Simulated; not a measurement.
# Ba2Mn2Mo2F2, PBE: a self-consistent calculation at fixed positions

Program: an electronic-structure code (development build), plane waves with its own PAW datasets. The cell is a known structure type with other elements put in, then strained and with its atoms displaced. It was generated, and needn't be a real material.

## Input

Lengths are in Å, energies in eV and positions fractional. Keys for the starting density, mixing and convergence are left out.

```yaml
crystal:
  lattice:
    - [4.13782, 0.001083, 0.008661]
    - [0.001083, 4.230731, 0.088639]
    - [0.019696, 0.201573, 9.610703]
  atoms:
    - { symbol: Ba, position: [0.287066, 0.244844, 0.339955] }
    - { symbol: Ba, position: [0.746815, 0.758672, 0.664759] }
    - { symbol: Mn, position: [0.232136, 0.754905, 0.008668] }
    - { symbol: Mn, position: [0.76207, 0.261895, 0.99163] }
    - { symbol: Mo, position: [0.734879, 0.739716, 0.114645] }
    - { symbol: Mo, position: [0.224987, 0.249186, 0.863197] }
    - { symbol: F, position: [0.263285, 0.770599, 0.487923] }
    - { symbol: F, position: [0.741003, 0.229663, 0.509602] }
kpoints:
  mp_grid: { grid: [4, 4, 2], shift: [0.5, 0.5, 0.0] }
magnetization:
  spin_polarized: false
scf:
  occupations: { method: fermi_dirac }
  lower_state_search: "off"
hamiltonian:
  pseudopotentials: { kind: paw }
  xc: pbe
basis:
  ecutwfc: 420
```

## Result

- Free energy: -31226.2229 eV per cell, -3903.2779 eV per atom (its zero depends on the PAW datasets)
- Energy extrapolated to zero smearing: -31226.1127 eV per cell
- Valence electrons: 92
- k-points at the start of the run: 16
- Spin: not polarised

Electrons near each atom are the smooth valence density's integral over a sphere (radii in Å: Ba 1.40, Mn 1.40, Mo 1.40, F 0.96). The spheres may overlap, only waves up to 11 Å⁻¹ are summed, and the values aren't ionic charges.

| Atom | Electrons |
|---|---|
| Ba 1 | 7.41 |
| Ba 2 | 7.41 |
| Mn 3 | 14.95 |
| Mn 4 | 14.94 |
| Mo 5 | 12.91 |
| Mo 6 | 12.75 |
| F 7 | 6.72 |
| F 8 | 6.72 |

Long-wave Fourier components of the smooth valence density, as its integral over the cell times exp(-iG·r), in electrons:

| h k l | d, Å | Re | Im |
|---|---|---|---|
| 0 0 1 | 9.604 | 24.4 | 1.29 |
| 0 0 2 | 4.802 | 32.6 | 0.32 |
| 0 1 0 | 4.228 | 0.95 | 0.03 |
| 1 0 0 | 4.138 | 0.71 | 0.29 |
| 0 1 1 | 3.931 | 4.26 | 1.59 |
| 0 1 -1 | 3.811 | -9.77 | 0.63 |
| 1 0 1 | 3.806 | 6.88 | 3.65 |
| 1 0 -1 | 3.794 | 1.19 | -1.51 |
| 0 1 2 | 3.241 | 25.0 | 2.50 |
| 0 0 3 | 3.201 | 6.17 | -3.07 |
| 1 0 2 | 3.141 | 23.0 | 3.28 |
| 1 0 -2 | 3.128 | -20.3 | 0.83 |
| 0 1 -2 | 3.109 | -22.3 | 1.64 |
| 1 1 0 | 2.958 | 9.62 | -2.58 |

This state isn't known to be the ground state.
